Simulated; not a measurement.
# Sm2B2O6, PBE: a self-consistent calculation at fixed positions

Program: an electronic-structure code (development build), plane waves with its own PAW datasets. The cell is a slab in vacuum. It was generated, and needn't be a real material.

## Input

Lengths are in Å, energies in eV and positions fractional. Keys for the starting density, mixing and convergence are left out.

```yaml
crystal:
  lattice:
    - [4.914247, 0.0, 0.0]
    - [0.057152, 5.870935, 0.0]
    - [0.0, 0.0, 12.185704]
  atoms:
    - { symbol: Sm, position: [0.05467, 0.037967, 0.033199], spin: 5.0 }
    - { symbol: Sm, position: [0.556881, 0.534039, 0.029134], spin: 5.0 }
    - { symbol: B, position: [0.565634, 0.97336, 0.182563], spin: 0.0 }
    - { symbol: B, position: [0.067171, 0.471412, 0.17781], spin: 0.0 }
    - { symbol: O, position: [0.722985, 0.08346, 0.274808], spin: 0.0 }
    - { symbol: O, position: [0.721589, 0.853385, 0.086335], spin: 0.0 }
    - { symbol: O, position: [0.257063, 0.971775, 0.178816], spin: 0.0 }
    - { symbol: O, position: [0.895658, 0.355743, 0.085928], spin: 0.0 }
    - { symbol: O, position: [0.914671, 0.589015, 0.271837], spin: 0.0 }
    - { symbol: O, position: [0.376803, 0.476436, 0.181075], spin: 0.0 }
kpoints:
  mp_grid: { grid: [4, 3, 1], shift: [0.5, 0.0, 0.0] }
magnetization:
  spin_polarized: true
scf:
  occupations: { method: fermi_dirac }
hamiltonian:
  pseudopotentials: { kind: paw }
  xc: pbe
basis:
  ecutwfc: 420
```

## Result

- Free energy: -20205.7361 eV per cell, -2020.5736 eV per atom (its zero depends on the PAW datasets)
- Energy extrapolated to zero smearing: -20205.4914 eV per cell
- Valence electrons: 74
- k-points at the start of the run: 6
- Spin: collinear
- Total spin moment of the cell: about 9.9 μB

Electrons near each atom are the smooth valence density's integral over a sphere (radii in Å: Sm 1.40, B 1.15, O 0.95). The spheres may overlap, only waves up to 11 Å⁻¹ are summed, and the values aren't ionic charges. The spin moments are the program's own, from other spheres that don't overlap.

| Atom | Electrons | Spin moment, μB |
|---|---|---|
| Sm 1 | 14.19 | 5.06 |
| Sm 2 | 14.15 | 5.10 |
| B 3 | 3.70 | 0.01 |
| B 4 | 3.65 | 0.01 |
| O 5 | 5.46 | -0.42 |
| O 6 | 5.82 | -0.05 |
| O 7 | 5.71 | -0.08 |
| O 8 | 5.83 | -0.04 |
| O 9 | 5.44 | -0.47 |
| O 10 | 5.69 | -0.09 |

Long-wave Fourier components of the smooth valence density, as its integral over the cell times exp(-iG·r), in electrons:

| h k l | d, Å | Re | Im |
|---|---|---|---|
| 0 0 1 | 12.186 | 45.3 | -39.9 |
| 0 0 2 | 6.093 | 8.95 | -29.1 |
| 0 1 0 | 5.871 | -0.03 | 0.04 |
| 0 1 1 | 5.289 | -0.08 | -0.50 |
| 0 1 -1 | 5.289 | -0.47 | 0.20 |
| 1 0 0 | 4.914 | 3.02 | 7.74 |
| 1 0 1 | 4.557 | 4.58 | 0.53 |
| 1 0 -1 | 4.557 | -3.24 | 4.28 |
| 0 1 2 | 4.228 | -0.32 | -0.73 |
| 0 1 -2 | 4.228 | -0.32 | -0.16 |
| 0 0 3 | 4.062 | 9.21 | -10.1 |
| 1 0 2 | 3.825 | -1.44 | 2.95 |
| 1 0 -2 | 3.825 | 2.57 | 1.74 |
| 1 1 0 | 3.786 | 10.7 | -9.74 |

This state isn't known to be the ground state. An open f shell has many self-consistent states, and a run often ends in a higher one.
